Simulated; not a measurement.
# Br2Li2O4H8, PBE: a self-consistent calculation at fixed positions

Program: an electronic-structure code (development build), plane waves with its own PAW datasets. The cell comes from a database entry, at a slightly scaled volume.

## Input

Lengths are in Å, energies in eV and positions fractional. Keys for the starting density, mixing and convergence are left out.

```yaml
crystal:
  lattice:
    - [5.309408, 0.0, 0.0]
    - [2.650627, 5.834348, 0.0]
    - [0.888227, 2.720099, 5.74397]
  atoms:
    - { symbol: Br, position: [0.25544, 0.12204, 0.23322] }
    - { symbol: Br, position: [0.74456, 0.87796, 0.76678] }
    - { symbol: Li, position: [0.309, 0.378, 0.483] }
    - { symbol: Li, position: [0.691, 0.622, 0.517] }
    - { symbol: O, position: [0.9858, 0.7182, 0.2951] }
    - { symbol: O, position: [0.0142, 0.2818, 0.7049] }
    - { symbol: O, position: [0.6131, 0.4807, 0.2914] }
    - { symbol: O, position: [0.3869, 0.5193, 0.7086] }
    - { symbol: H, position: [0.978946, 0.862133, 0.315071] }
    - { symbol: H, position: [0.021054, 0.137867, 0.684929] }
    - { symbol: H, position: [0.808113, 0.371732, 0.301509] }
    - { symbol: H, position: [0.191887, 0.628268, 0.698491] }
    - { symbol: H, position: [0.58352, 0.622471, 0.138905] }
    - { symbol: H, position: [0.41648, 0.377529, 0.861095] }
    - { symbol: H, position: [0.967163, 0.779301, 0.127484] }
    - { symbol: H, position: [0.032837, 0.220699, 0.872516] }
kpoints:
  mp_grid: { grid: [4, 4, 3], shift: [0.5, 0.0, 0.5] }
magnetization:
  spin_polarized: false
scf:
  occupations: { method: fermi_dirac }
  lower_state_search: "off"
hamiltonian:
  pseudopotentials: { kind: paw }
  xc: pbe
basis:
  ecutwfc: 420
```

## Result

- Free energy: -8381.1488 eV per cell, -523.8218 eV per atom (its zero depends on the PAW datasets)
- Energy extrapolated to zero smearing: -8381.1488 eV per cell
- Valence electrons: 52
- k-points at the start of the run: 24
- Spin: not polarised

Electrons near each atom are the smooth valence density's integral over a sphere (radii in Å: Br 1.40, Li 1.40, O 0.95, H 0.66). The spheres may overlap, only waves up to 11 Å⁻¹ are summed, and the values aren't ionic charges.

| Atom | Electrons |
|---|---|
| Br 1 | 6.10 |
| Br 2 | 6.10 |
| Li 3 | 3.05 |
| Li 4 | 3.05 |
| O 5 | 6.02 |
| O 6 | 6.02 |
| O 7 | 6.01 |
| O 8 | 6.01 |
| H 9 | 1.04 |
| H 10 | 1.04 |
| H 11 | 1.04 |
| H 12 | 1.04 |
| H 13 | 1.03 |
| H 14 | 1.03 |
| H 15 | 1.03 |
| H 16 | 1.03 |

Long-wave Fourier components of the smooth valence density, as its integral over the cell times exp(-iG·r), in electrons:

| h k l | d, Å | Re | Im |
|---|---|---|---|
| 0 0 1 | 5.744 | -8.80 | 0.00 |
| 0 1 0 | 5.273 | -9.84 | 0.00 |
| 0 1 1 | 5.129 | 10.3 | 0.00 |
| 1 0 0 | 4.827 | 2.53 | 0.00 |
| 1 1 0 | 4.578 | -1.24 | 0.00 |
| 1 1 1 | 4.314 | -2.86 | 0.00 |
| 1 0 -1 | 3.800 | -0.40 | 0.00 |
| 1 0 1 | 3.599 | 1.07 | 0.00 |
| 0 1 -1 | 3.252 | 1.58 | 0.00 |
| 0 1 2 | 3.152 | -0.51 | 0.00 |
| 1 2 1 | 3.128 | 1.96 | 0.00 |
| 1 -1 -1 | 3.041 | 17.6 | 0.00 |
| 1 -1 0 | 3.014 | 13.6 | 0.00 |
| 0 2 1 | 2.916 | -5.59 | 0.00 |

This state isn't known to be the ground state.
